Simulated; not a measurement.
# Ag2LiPd, r2SCAN: a self-consistent calculation at fixed positions

Program: an electronic-structure code (development build), plane waves with its own PAW datasets. The cell is a known structure type with other elements put in, then strained and with its atoms displaced. It was generated, and needn't be a real material.

## Input

Lengths are in Å, energies in eV and positions fractional. Keys for the starting density, mixing and convergence are left out.

```yaml
crystal:
  lattice:
    - [-0.009325, 3.200855, 3.162869]
    - [3.144571, 0.059007, 3.094537]
    - [3.244018, 3.231969, -0.04044]
  atoms:
    - { symbol: Ag, position: [0.204202, 0.293267, 0.237891] }
    - { symbol: Ag, position: [0.762953, 0.753437, 0.756731] }
    - { symbol: Li, position: [0.017867, 0.992553, 0.985462] }
    - { symbol: Pd, position: [0.491917, 0.498753, 0.488231] }
kpoints:
  mp_grid: { grid: [5, 5, 5], shift: [0.0, 0.0, 0.0] }
magnetization:
  spin_polarized: false
scf:
  occupations: { method: fermi_dirac }
  lower_state_search: "off"
hamiltonian:
  pseudopotentials: { kind: paw }
  xc: r2scan
basis:
  ecutwfc: 500
```

## Result

- Free energy: -22399.3550 eV per cell, -5599.8387 eV per atom (its zero depends on the PAW datasets)
- Energy extrapolated to zero smearing: -22399.3297 eV per cell
- Valence electrons: 59
- k-points at the start of the run: 63
- Spin: not polarised

Electrons near each atom are the smooth valence density's integral over a sphere (radii in Å: Ag 1.40, Li 1.40, Pd 1.40). The spheres may overlap, only waves up to 11 Å⁻¹ are summed, and the values aren't ionic charges.

| Atom | Electrons |
|---|---|
| Ag 1 | 18.14 |
| Ag 2 | 18.14 |
| Li 3 | 2.82 |
| Pd 4 | 17.34 |

Long-wave Fourier components of the smooth valence density, as its integral over the cell times exp(-iG·r), in electrons:

| h k l | d, Å | Re | Im |
|---|---|---|---|
| 0 0 1 | 3.735 | -9.69 | -0.78 |
| 1 0 0 | 3.688 | -6.10 | -0.38 |
| 1 1 1 | 3.672 | -14.6 | -1.64 |
| 0 1 0 | 3.582 | -14.7 | 0.51 |
| 0 1 1 | 3.197 | -12.0 | 4.70 |
| 1 0 1 | 3.186 | -11.3 | -1.59 |
| 1 1 0 | 3.147 | -12.1 | 1.73 |
| 1 1 2 | 2.289 | 29.8 | 1.82 |
| 1 0 -1 | 2.282 | 29.9 | 1.16 |
| 2 1 1 | 2.250 | 28.6 | 2.87 |
| 0 1 -1 | 2.228 | 28.8 | -3.71 |
| 1 -1 0 | 2.225 | 27.8 | 4.63 |
| 1 2 1 | 2.205 | 28.6 | -1.97 |
| 0 1 2 | 1.957 | -5.55 | -0.80 |

This state isn't known to be the ground state.
